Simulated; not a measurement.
# BeK4As2, r2SCAN: a self-consistent calculation at fixed positions

Program: an electronic-structure code (development build), plane waves with its own PAW datasets. The cell is disordered. It was generated, and needn't be a real material.

## Input

Lengths are in Å, energies in eV and positions fractional. Keys for the starting density, mixing and convergence are left out.

```yaml
crystal:
  lattice:
    - [5.191546, -2.151546, -0.078638]
    - [4.40229, 4.850385, -0.614046]
    - [-0.730435, -1.076171, 7.693815]
  atoms:
    - { symbol: Be, position: [0.035668, 0.2445, 0.053358] }
    - { symbol: K, position: [0.506724, 0.3458, 0.22729] }
    - { symbol: K, position: [0.004863, 0.779619, 0.051544] }
    - { symbol: As, position: [0.008395, 0.373211, 0.445323] }
    - { symbol: As, position: [0.55376, 0.010449, 0.477] }
    - { symbol: K, position: [0.649665, 0.41708, 0.779875] }
    - { symbol: K, position: [0.131036, 0.835953, 0.597114] }
kpoints:
  mp_grid: { grid: [4, 3, 3], shift: [0.0, 0.0, 0.5] }
magnetization:
  spin_polarized: false
scf:
  occupations: { method: fermi_dirac }
  lower_state_search: "off"
hamiltonian:
  pseudopotentials: { kind: paw }
  xc: r2scan
basis:
  ecutwfc: 500
```

## Result

- Free energy: -15990.0326 eV per cell, -2284.2904 eV per atom (its zero depends on the PAW datasets)
- Energy extrapolated to zero smearing: -15989.9755 eV per cell
- Valence electrons: 68
- k-points at the start of the run: 19
- Spin: not polarised

Electrons near each atom are the smooth valence density's integral over a sphere (radii in Å: Be 1.31, K 1.40, As 1.40). The spheres may overlap, only waves up to 11 Å⁻¹ are summed, and the values aren't ionic charges.

| Atom | Electrons |
|---|---|
| Be 1 | 1.25 |
| K 2 | 7.87 |
| K 3 | 7.81 |
| As 4 | 13.75 |
| As 5 | 13.75 |
| K 6 | 7.85 |
| K 7 | 7.85 |

Long-wave Fourier components of the smooth valence density, as its integral over the cell times exp(-iG·r), in electrons:

| h k l | d, Å | Re | Im |
|---|---|---|---|
| 0 0 1 | 7.535 | -22.3 | -5.39 |
| 0 1 0 | 5.988 | -1.18 | -8.38 |
| 0 1 -1 | 5.410 | -0.51 | 7.62 |
| 1 0 0 | 5.286 | 2.68 | 4.07 |
| 1 1 0 | 4.856 | -3.02 | 5.83 |
| 1 1 -1 | 4.435 | 10.7 | -2.78 |
| 1 0 1 | 4.417 | 0.04 | 1.48 |
| 1 0 -1 | 4.243 | 3.66 | 0.69 |
| 0 1 1 | 4.195 | -13.4 | 8.78 |
| 1 1 1 | 3.802 | 22.3 | 15.9 |
| 0 0 2 | 3.768 | 15.9 | 1.37 |
| 0 1 -2 | 3.635 | 1.54 | 12.2 |
| 1 -1 0 | 3.431 | -14.9 | -9.36 |
| 1 -1 1 | 3.351 | 25.3 | -12.0 |

This state isn't known to be the ground state.
